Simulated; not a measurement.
# Cu2FeC6N6, PBE: a self-consistent calculation at fixed positions

Program: an electronic-structure code (development build), plane waves with its own PAW datasets. The cell is strained, with displaced atoms. It was generated, and needn't be a real material.

## Input

Lengths are in Å, energies in eV and positions fractional. Keys for the starting density, mixing and convergence are left out.

```yaml
crystal:
  lattice:
    - [-0.190306, 5.004535, 4.873916]
    - [4.635722, -0.047308, 4.730918]
    - [4.662989, 4.888803, -0.074574]
  atoms:
    - { symbol: Cu, position: [0.497139, 0.49521, 0.514005] }
    - { symbol: Cu, position: [0.249245, 0.255185, 0.257008] }
    - { symbol: Fe, position: [0.998471, 0.999171, 0.996413] }
    - { symbol: C, position: [0.811192, 0.19231, 0.186439] }
    - { symbol: C, position: [0.810784, 0.18921, 0.808569] }
    - { symbol: C, position: [0.201073, 0.797197, 0.812873] }
    - { symbol: C, position: [0.19273, 0.809212, 0.190665] }
    - { symbol: C, position: [0.805085, 0.813239, 0.197459] }
    - { symbol: C, position: [0.184408, 0.194081, 0.807763] }
    - { symbol: "N", position: [0.693797, 0.314054, 0.301539] }
    - { symbol: "N", position: [0.685104, 0.319457, 0.684495] }
    - { symbol: "N", position: [0.311383, 0.688122, 0.687922] }
    - { symbol: "N", position: [0.311153, 0.693361, 0.304884] }
    - { symbol: "N", position: [0.699008, 0.69049, 0.295773] }
    - { symbol: "N", position: [0.308247, 0.316869, 0.68256] }
kpoints:
  mp_grid: { grid: [3, 3, 3], shift: [0.5, 0.0, 0.0] }
magnetization:
  spin_polarized: false
scf:
  occupations: { method: fermi_dirac }
  lower_state_search: "off"
hamiltonian:
  pseudopotentials: { kind: paw }
  xc: pbe
basis:
  ecutwfc: 420
```

## Result

- Free energy: -21527.4135 eV per cell, -1435.1609 eV per atom (its zero depends on the PAW datasets)
- Energy extrapolated to zero smearing: -21527.2664 eV per cell
- Valence electrons: 108
- k-points at the start of the run: 14
- Spin: not polarised

Electrons near each atom are the smooth valence density's integral over a sphere (radii in Å: Cu 1.40, Fe 1.40, C 1.06, N 1.02). The spheres may overlap, only waves up to 11 Å⁻¹ are summed, and the values aren't ionic charges.

| Atom | Electrons |
|---|---|
| Cu 1 | 20.73 |
| Cu 2 | 17.66 |
| Fe 3 | 17.88 |
| C 4 | 4.88 |
| C 5 | 4.35 |
| C 6 | 4.92 |
| C 7 | 4.65 |
| C 8 | 4.91 |
| C 9 | 4.56 |
| N 10 | 5.51 |
| N 11 | 5.28 |
| N 12 | 5.64 |
| N 13 | 5.38 |
| N 14 | 5.52 |
| N 15 | 5.40 |

Long-wave Fourier components of the smooth valence density, as its integral over the cell times exp(-iG·r), in electrons:

| h k l | d, Å | Re | Im |
|---|---|---|---|
| 1 0 0 | 5.773 | -5.23 | -17.3 |
| 0 0 1 | 5.595 | -5.74 | -15.7 |
| 0 1 0 | 5.547 | -6.64 | -17.2 |
| 1 1 1 | 5.474 | -4.06 | 18.1 |
| 1 0 1 | 4.968 | 33.2 | 0.13 |
| 1 1 0 | 4.836 | 32.8 | 1.21 |
| 0 1 1 | 4.739 | 32.6 | 0.53 |
| 2 1 1 | 3.487 | 37.2 | -1.17 |
| 1 -1 0 | 3.487 | 37.2 | 0.83 |
| 1 0 -1 | 3.463 | 36.5 | 2.74 |
| 0 1 -1 | 3.443 | 37.0 | 2.52 |
| 1 1 2 | 3.374 | 36.5 | -2.84 |
| 1 2 1 | 3.311 | 36.6 | -1.49 |
| 2 0 1 | 3.027 | -1.69 | 16.3 |

This state isn't known to be the ground state.
